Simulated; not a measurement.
# Ge3Tm3Ag3, PBE: a self-consistent calculation at fixed positions

Program: an electronic-structure code (development build), plane waves with its own PAW datasets. The cell is a known structure type with other elements put in, at an estimated volume. It was generated, and needn't be a real material.

## Input

Lengths are in Å, energies in eV and positions fractional. Keys for the starting density, mixing and convergence are left out.

```yaml
crystal:
  lattice:
    - [7.154935, 0.0, 0.0]
    - [-3.577467, 6.196358, 0.0]
    - [0.0, 0.0, 4.198873]
  atoms:
    - { symbol: Ge, position: [0.0, 0.0, 0.0] }
    - { symbol: Tm, position: [0.58159, 0.0, 0.0] }
    - { symbol: Tm, position: [0.41841, 0.41841, 0.0] }
    - { symbol: Tm, position: [0.0, 0.58159, 0.0] }
    - { symbol: Ge, position: [0.3333, 0.6667, 0.5] }
    - { symbol: Ge, position: [0.6667, 0.3333, 0.5] }
    - { symbol: Ag, position: [0.25011, 0.0, 0.5] }
    - { symbol: Ag, position: [0.74989, 0.74989, 0.5] }
    - { symbol: Ag, position: [0.0, 0.25011, 0.5] }
kpoints:
  mp_grid: { grid: [3, 3, 4], shift: [0.0, 0.0, 0.0] }
magnetization:
  spin_polarized: false
scf:
  occupations: { method: methfessel_paxton, width: 0.2081 }
  lower_state_search: "off"
hamiltonian:
  pseudopotentials: { kind: paw }
  xc: pbe
basis:
  ecutwfc: 420
```

## Result

- Free energy: -74394.9122 eV per cell, -8266.1014 eV per atom (its zero depends on the PAW datasets)
- Energy extrapolated to zero smearing: -74394.9069 eV per cell
- Valence electrons: 168
- k-points at the start of the run: 12
- Spin: not polarised

Electrons near each atom are the smooth valence density's integral over a sphere (radii in Å: Ge 1.40, Tm 1.40, Ag 1.40). The spheres may overlap, only waves up to 11 Å⁻¹ are summed, and the values aren't ionic charges.

| Atom | Electrons |
|---|---|
| Ge 1 | 12.95 |
| Tm 2 | 20.91 |
| Tm 3 | 20.91 |
| Tm 4 | 20.91 |
| Ge 5 | 13.10 |
| Ge 6 | 13.10 |
| Ag 7 | 18.11 |
| Ag 8 | 18.11 |
| Ag 9 | 18.11 |

Long-wave Fourier components of the smooth valence density, as its integral over the cell times exp(-iG·r), in electrons:

| h k l | d, Å | Re | Im |
|---|---|---|---|
| 1 0 0 | 6.196 | 1.73 | 0.00 |
| 0 1 0 | 6.196 | 1.73 | 0.00 |
| 1 -1 0 | 6.196 | 1.71 | 0.00 |
| 0 0 1 | 4.199 | -1.72 | 0.00 |
| 1 1 0 | 3.578 | -3.29 | 3.46 |
| 2 -1 0 | 3.578 | -3.29 | -3.46 |
| 1 -2 0 | 3.578 | -3.29 | 3.46 |
| 0 1 1 | 3.476 | -5.54 | 0.00 |
| 0 1 -1 | 3.476 | -5.54 | 0.00 |
| 1 0 1 | 3.476 | -5.54 | 0.00 |
| 1 0 -1 | 3.476 | -5.54 | 0.00 |
| 1 -1 1 | 3.476 | -5.53 | 0.00 |
| 1 -1 -1 | 3.476 | -5.53 | 0.00 |
| 2 0 0 | 3.098 | 19.7 | 0.00 |

This state isn't known to be the ground state.
